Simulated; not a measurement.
# Rb4F4, a composed functional: a self-consistent calculation at fixed positions

Program: an electronic-structure code (development build), plane waves with its own PAW datasets. The cell is strained, with displaced atoms. It was generated, and needn't be a real material.

## Input

Lengths are in Å, energies in eV and positions fractional. Keys for the starting density, mixing and convergence are left out.

```yaml
crystal:
  lattice:
    - [-5.618033, 0.149296, 0.048432]
    - [-0.048432, -0.069306, 5.356658]
    - [-2.982529, 5.552835, 2.633238]
  atoms:
    - { symbol: Rb, position: [0.001591, 0.000867, 0.038818] }
    - { symbol: Rb, position: [0.500659, 0.513193, 0.004126] }
    - { symbol: Rb, position: [0.224313, 0.764982, 0.475907] }
    - { symbol: Rb, position: [0.780492, 0.224201, 0.476784] }
    - { symbol: F, position: [0.284099, 0.277821, 0.497624] }
    - { symbol: F, position: [0.743776, 0.75594, 0.500479] }
    - { symbol: F, position: [0.01204, 0.533069, 0.007658] }
    - { symbol: F, position: [0.545059, 0.043881, 0.939138] }
kpoints:
  mp_grid: { grid: [4, 4, 3], shift: [0.0, 0.5, 0.5] }
magnetization:
  spin_polarized: false
scf:
  occupations: { method: methfessel_paxton, width: 0.0724 }
  lower_state_search: "off"
hamiltonian:
  pseudopotentials: { kind: paw }
  xc: { exchange: r2scan, correlation: pbe }
basis:
  ecutwfc: 500
```

## Result

- Free energy: -16360.1603 eV per cell, -2045.0200 eV per atom (its zero depends on the PAW datasets)
- Energy extrapolated to zero smearing: -16360.1603 eV per cell
- Valence electrons: 64
- k-points at the start of the run: 24
- Spin: not polarised

Electrons near each atom are the smooth valence density's integral over a sphere (radii in Å: Rb 1.40, F 0.96). The spheres may overlap, only waves up to 11 Å⁻¹ are summed, and the values aren't ionic charges.

| Atom | Electrons |
|---|---|
| Rb 1 | 7.53 |
| Rb 2 | 7.52 |
| Rb 3 | 7.51 |
| Rb 4 | 7.56 |
| F 5 | 6.74 |
| F 6 | 6.77 |
| F 7 | 6.75 |
| F 8 | 6.75 |

Long-wave Fourier components of the smooth valence density, as the integral over the cell of the density times exp(-iG·r), in electrons:

| h k l | d, Å | Re | Im |
|---|---|---|---|
| 0 0 1 | 5.505 | -0.56 | -1.72 |
| 1 0 1 | 5.112 | -0.97 | -3.42 |
| 1 0 0 | 4.894 | 0.83 | 1.46 |
| 0 1 0 | 4.866 | 0.63 | 0.15 |
| 0 1 1 | 4.767 | -0.76 | 1.19 |
| 1 1 1 | 3.910 | -0.06 | -3.02 |
| 1 -1 0 | 3.838 | 0.55 | 0.38 |
| 1 -1 1 | 3.234 | -5.20 | -2.92 |
| 1 1 2 | 3.216 | -5.24 | 3.03 |
| 1 1 0 | 3.161 | -3.68 | 6.53 |
| 1 0 2 | 3.151 | 0.35 | -4.98 |
| 1 -1 -1 | 3.069 | -5.65 | 0.86 |
| 0 1 -1 | 3.065 | -1.48 | -1.28 |
| 1 0 -1 | 2.998 | 1.12 | 4.29 |

This state isn't known to be the ground state.
